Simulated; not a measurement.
# Na2As4In2K4, r2SCAN: a self-consistent calculation at fixed positions

Program: an electronic-structure code (development build), plane waves with its own PAW datasets. The cell is a slab in vacuum. It was generated, and needn't be a real material.

## Input

Lengths are in Å, energies in eV and positions fractional. Keys for the starting density, mixing and convergence are left out.

```yaml
crystal:
  lattice:
    - [6.930913, 0.0, 0.0]
    - [-0.000368, 6.915224, 0.0]
    - [0.0, 0.0, 17.181233]
  atoms:
    - { symbol: Na, position: [0.870254, 0.326772, 0.336389] }
    - { symbol: Na, position: [0.351459, 0.382976, 0.328837] }
    - { symbol: As, position: [0.137184, 0.047579, 0.414157] }
    - { symbol: As, position: [0.127946, 0.615389, 0.234936] }
    - { symbol: As, position: [0.654746, 0.097222, 0.237018] }
    - { symbol: As, position: [0.622081, 0.641539, 0.429129] }
    - { symbol: In, position: [0.391177, 0.900852, 0.339197] }
    - { symbol: In, position: [0.873812, 0.833639, 0.339199] }
    - { symbol: K, position: [0.626553, 0.626772, 0.171373] }
    - { symbol: K, position: [0.126096, 0.619558, 0.023506] }
    - { symbol: K, position: [0.618505, 0.129118, 0.037023] }
    - { symbol: K, position: [0.139808, 0.140834, 0.173735] }
kpoints:
  mp_grid: { grid: [3, 3, 1], shift: [0.0, 0.5, 0.0] }
magnetization:
  spin_polarized: false
scf:
  occupations: { method: fermi_dirac }
  lower_state_search: "off"
hamiltonian:
  pseudopotentials: { kind: paw }
  xc: r2scan
basis:
  ecutwfc: 500
```

## Result

- Free energy: -39831.2274 eV per cell, -3319.2690 eV per atom (its zero depends on the PAW datasets)
- Energy extrapolated to zero smearing: -39831.0721 eV per cell
- Valence electrons: 140
- k-points at the start of the run: 5
- Spin: not polarised

Electrons near each atom are the smooth valence density's integral over a sphere (radii in Å: Na 1.40, As 1.40, In 1.40, K 1.40). The spheres may overlap, only waves up to 11 Å⁻¹ are summed, and the values aren't ionic charges.

| Atom | Electrons |
|---|---|
| Na 1 | 8.28 |
| Na 2 | 8.29 |
| As 3 | 14.05 |
| As 4 | 13.91 |
| As 5 | 13.95 |
| As 6 | 13.83 |
| In 7 | 11.45 |
| In 8 | 11.38 |
| K 9 | 7.82 |
| K 10 | 7.80 |
| K 11 | 7.80 |
| K 12 | 7.82 |

Long-wave Fourier components of the smooth valence density, as the integral over the cell of the density times exp(-iG·r), in electrons:

| h k l | d, Å | Re | Im |
|---|---|---|---|
| 0 0 1 | 17.181 | -20.8 | -99.3 |
| 0 0 2 | 8.591 | -25.8 | 35.1 |
| 1 0 0 | 6.931 | 0.06 | 0.15 |
| 0 1 0 | 6.915 | 9.76 | 10.9 |
| 1 0 1 | 6.428 | 1.18 | -1.63 |
| 1 0 -1 | 6.428 | 0.66 | 0.55 |
| 0 1 1 | 6.415 | -1.63 | -16.5 |
| 0 1 -1 | 6.415 | -12.8 | -0.74 |
| 0 0 3 | 5.727 | 25.4 | -8.50 |
| 1 0 2 | 5.394 | -1.35 | 0.93 |
| 1 0 -2 | 5.394 | -4.53 | -1.33 |
| 0 1 2 | 5.387 | -10.2 | 12.3 |
| 0 1 -2 | 5.387 | 6.60 | -5.56 |
| 1 -1 0 | 4.896 | -1.38 | 0.63 |

This state isn't known to be the ground state.
